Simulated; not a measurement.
# ZnBr2, HSE06 with spin-orbit coupling: a self-consistent calculation at fixed positions

Program: an electronic-structure code (development build), plane waves with its own PAW datasets. The cell is a known structure type with other elements put in, at an estimated volume. It was generated, and needn't be a real material.

## Input

Lengths are in Å, energies in eV and positions fractional. Keys for the starting density, mixing and convergence are left out.

```yaml
crystal:
  lattice:
    - [1.183821, -3.64019, 0.0]
    - [0.0, 2.012588, -3.25606]
    - [6.188604, 0.0, 0.0]
  atoms:
    - { symbol: Zn, position: [0.0, 0.0, 0.0] }
    - { symbol: Br, position: [0.5, 0.75, 0.75] }
    - { symbol: Br, position: [0.5, 0.25, 0.25] }
kpoints:
  mp_grid: { grid: [4, 3, 2], shift: [0, 0, 0] }
magnetization:
  noncollinear: true
  spin_orbit: true
scf:
  occupations: { method: fermi_dirac }
hamiltonian:
  pseudopotentials: { kind: paw_fr }
  xc: hse06
basis:
  ecutwfc: 420
```

## Result

The hybrid ran on the mesh above. Its free energy and density were then corrected to a 6×6×3 mesh, by adding the change that a PBE run showed between the two meshes.

- Free energy: -8889.7177 eV per cell, -2963.2392 eV per atom (its zero depends on the PAW datasets)
- Valence electrons: 26
- Spin: spinor wavefunctions, with every site's spin moment under 0.01 μB

Electrons near each atom are the smooth valence density's integral over a sphere (radii in Å: Zn 1.40, Br 1.40). The spheres may overlap, only waves up to 11 Å⁻¹ are summed, and the values aren't ionic charges.

| Atom | Electrons |
|---|---|
| Zn 1 | 11.00 |
| Br 2 | 6.15 |
| Br 3 | 6.15 |

Long-wave Fourier components of the smooth valence density, as its integral over the cell times exp(-iG·r), in electrons:

| h k l | d, Å | Re | Im |
|---|---|---|---|
| 0 0 1 | 5.780 | 10.6 | 0.00 |
| 0 1 0 | 3.256 | 8.70 | 0.00 |
| 1 0 1 | 3.256 | 8.70 | 0.00 |
| 1 -1 0 | 3.256 | 8.70 | 0.00 |
| 0 1 1 | 3.096 | 2.44 | 0.00 |
| 1 0 0 | 3.096 | 2.44 | 0.00 |
| 1 -1 1 | 3.096 | 2.44 | 0.00 |
| 0 0 2 | 2.890 | 2.96 | 0.00 |
| 1 0 2 | 2.633 | 12.1 | 0.00 |
| 0 1 -1 | 2.633 | 12.1 | 0.00 |
| 1 -1 -1 | 2.633 | 12.1 | 0.00 |
| 0 1 2 | 2.396 | 7.28 | 0.00 |
| 1 0 -1 | 2.396 | 7.28 | 0.00 |
| 1 -1 2 | 2.396 | 7.28 | 0.00 |

This state isn't known to be the ground state.
